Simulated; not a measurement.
# Si2Tm, PBE: a self-consistent calculation at fixed positions

Program: an electronic-structure code (development build), plane waves with its own PAW datasets. The cell is a known structure type with other elements put in, then strained and with its atoms displaced. It was generated, and needn't be a real material.

## Input

Lengths are in Å, energies in eV and positions fractional. Keys for the starting density, mixing and convergence are left out.

```yaml
crystal:
  lattice:
    - [1.938245, 3.25392, -0.003032]
    - [-1.770584, 3.157121, -0.005822]
    - [0.003209, -0.005881, 4.261966]
  atoms:
    - { symbol: Si, position: [0.362244, 0.357974, 0.48314] }
    - { symbol: Si, position: [0.662758, 0.632484, 0.474977] }
    - { symbol: Tm, position: [0.024482, 0.960382, 0.017594] }
kpoints:
  mp_grid: { grid: [6, 6, 4], shift: [0.5, 0.0, 0.5] }
magnetization:
  spin_polarized: false
scf:
  occupations: { method: fermi_dirac }
  lower_state_search: "off"
hamiltonian:
  pseudopotentials: { kind: paw }
  xc: pbe
basis:
  ecutwfc: 420
```

## Result

- Free energy: -14182.3847 eV per cell, -4727.4616 eV per atom (its zero depends on the PAW datasets)
- Energy extrapolated to zero smearing: -14182.2419 eV per cell
- Valence electrons: 31
- k-points at the start of the run: 72
- Spin: not polarised

Electrons near each atom are the smooth valence density's integral over a sphere (radii in Å: Si 1.40, Tm 1.40). The spheres may overlap, only waves up to 11 Å⁻¹ are summed, and the values aren't ionic charges.

| Atom | Electrons |
|---|---|
| Si 1 | 4.23 |
| Si 2 | 4.23 |
| Tm 3 | 21.05 |

Long-wave Fourier components of the smooth valence density, as its integral over the cell times exp(-iG·r), in electrons:

| h k l | d, Å | Re | Im |
|---|---|---|---|
| 0 0 1 | 4.262 | 14.2 | -2.66 |
| 1 0 0 | 3.282 | 14.7 | -2.42 |
| 1 1 0 | 3.202 | 15.8 | 1.59 |
| 0 1 0 | 3.137 | 14.0 | 3.95 |
| 1 0 -1 | 2.600 | 15.2 | -0.79 |
| 1 0 1 | 2.600 | 14.8 | -3.73 |
| 1 1 -1 | 2.564 | 14.2 | 2.88 |
| 1 1 1 | 2.557 | 14.4 | -0.22 |
| 0 1 -1 | 2.530 | 14.0 | 4.88 |
| 0 1 1 | 2.523 | 14.8 | 2.08 |
| 0 0 2 | 2.131 | 12.3 | -2.58 |
| 2 1 0 | 1.893 | 10.8 | -0.62 |
| 1 -1 0 | 1.853 | 9.70 | -4.18 |
| 1 2 0 | 1.809 | 9.50 | 3.53 |

This state isn't known to be the ground state.
